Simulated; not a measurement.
# Fe2O6Bi2, r2SCAN: a self-consistent calculation at fixed positions

Program: an electronic-structure code (development build), plane waves with its own PAW datasets. The cell is a known structure type with other elements put in, at an estimated volume. It was generated, and needn't be a real material.

## Input

Lengths are in Å, energies in eV and positions fractional. Keys for the starting density, mixing and convergence are left out.

```yaml
crystal:
  lattice:
    - [3.92487177, 0.0, 0.0]
    - [0.0, 3.92487177, 0.0]
    - [0.0, 0.0, 7.84974353]
  atoms:
    - { symbol: Fe, position: [0.0, 0.0, 0.0], spin: 5.0 }
    - { symbol: Fe, position: [0.0, 0.0, 0.5], spin: -5.0 }
    - { symbol: O, position: [0.5, 0.0, 0.0] }
    - { symbol: O, position: [0.5, 0.0, 0.5] }
    - { symbol: O, position: [0.0, 0.5, 0.0] }
    - { symbol: O, position: [0.0, 0.5, 0.5] }
    - { symbol: O, position: [0.0, 0.0, 0.25] }
    - { symbol: O, position: [0.0, 0.0, 0.75] }
    - { symbol: Bi, position: [0.5, 0.5, 0.25] }
    - { symbol: Bi, position: [0.5, 0.5, 0.75] }
kpoints:
  mp_grid: { grid: [5, 5, 3], shift: [0.5, 0.5, 0.0] }
magnetization:
  spin_polarized: true
scf:
  occupations: { method: fermi_dirac }
hamiltonian:
  pseudopotentials: { kind: paw }
  xc: r2scan
basis:
  ecutwfc: 500
```

## Result

- Free energy: -37202.0030 eV per cell, -3720.2003 eV per atom (its zero depends on the PAW datasets)
- Energy extrapolated to zero smearing: -37201.9708 eV per cell
- Valence electrons: 98
- k-points at the start of the run: 12
- Spin: collinear
- Total spin moment of the cell: about 0.0 μB

Electrons near each atom are the smooth valence density's integral over a sphere (radii in Å: Fe 1.40, O 0.95, Bi 1.40). The spheres may overlap, only waves up to 11 Å⁻¹ are summed, and the values aren't ionic charges. The spin moments are the program's own, from other spheres that don't overlap.

| Atom | Electrons | Spin moment, μB |
|---|---|---|
| Fe 1 | 16.26 | 3.76 |
| Fe 2 | 16.26 | -3.76 |
| O 3 | 5.69 | 0.17 |
| O 4 | 5.69 | -0.17 |
| O 5 | 5.69 | 0.17 |
| O 6 | 5.69 | -0.17 |
| O 7 | 5.70 | 0.00 |
| O 8 | 5.70 | 0.00 |
| Bi 9 | 12.32 | 0.00 |
| Bi 10 | 12.32 | 0.00 |

Long-wave Fourier components of the smooth valence density, as the integral over the cell of the density times exp(-iG·r), in electrons:

| h k l | d, Å | Re | Im |
|---|---|---|---|
| 0 1 0 | 3.925 | 16.1 | 0.00 |
| 1 0 0 | 3.925 | 16.1 | 0.00 |
| 0 0 2 | 3.925 | 16.1 | 0.00 |
| 1 1 0 | 2.775 | 27.1 | 0.00 |
| 1 -1 0 | 2.775 | 27.1 | 0.00 |
| 0 1 2 | 2.775 | 27.1 | 0.00 |
| 0 1 -2 | 2.775 | 27.1 | 0.00 |
| 1 0 2 | 2.775 | 27.1 | 0.00 |
| 1 0 -2 | 2.775 | 27.1 | 0.00 |
| 1 1 2 | 2.266 | -13.7 | 0.00 |
| 1 1 -2 | 2.266 | -13.7 | 0.00 |
| 1 -1 2 | 2.266 | -13.7 | 0.00 |
| 1 -1 -2 | 2.266 | -13.7 | 0.00 |
| 0 2 0 | 1.962 | 42.7 | 0.00 |

This state isn't known to be the ground state.
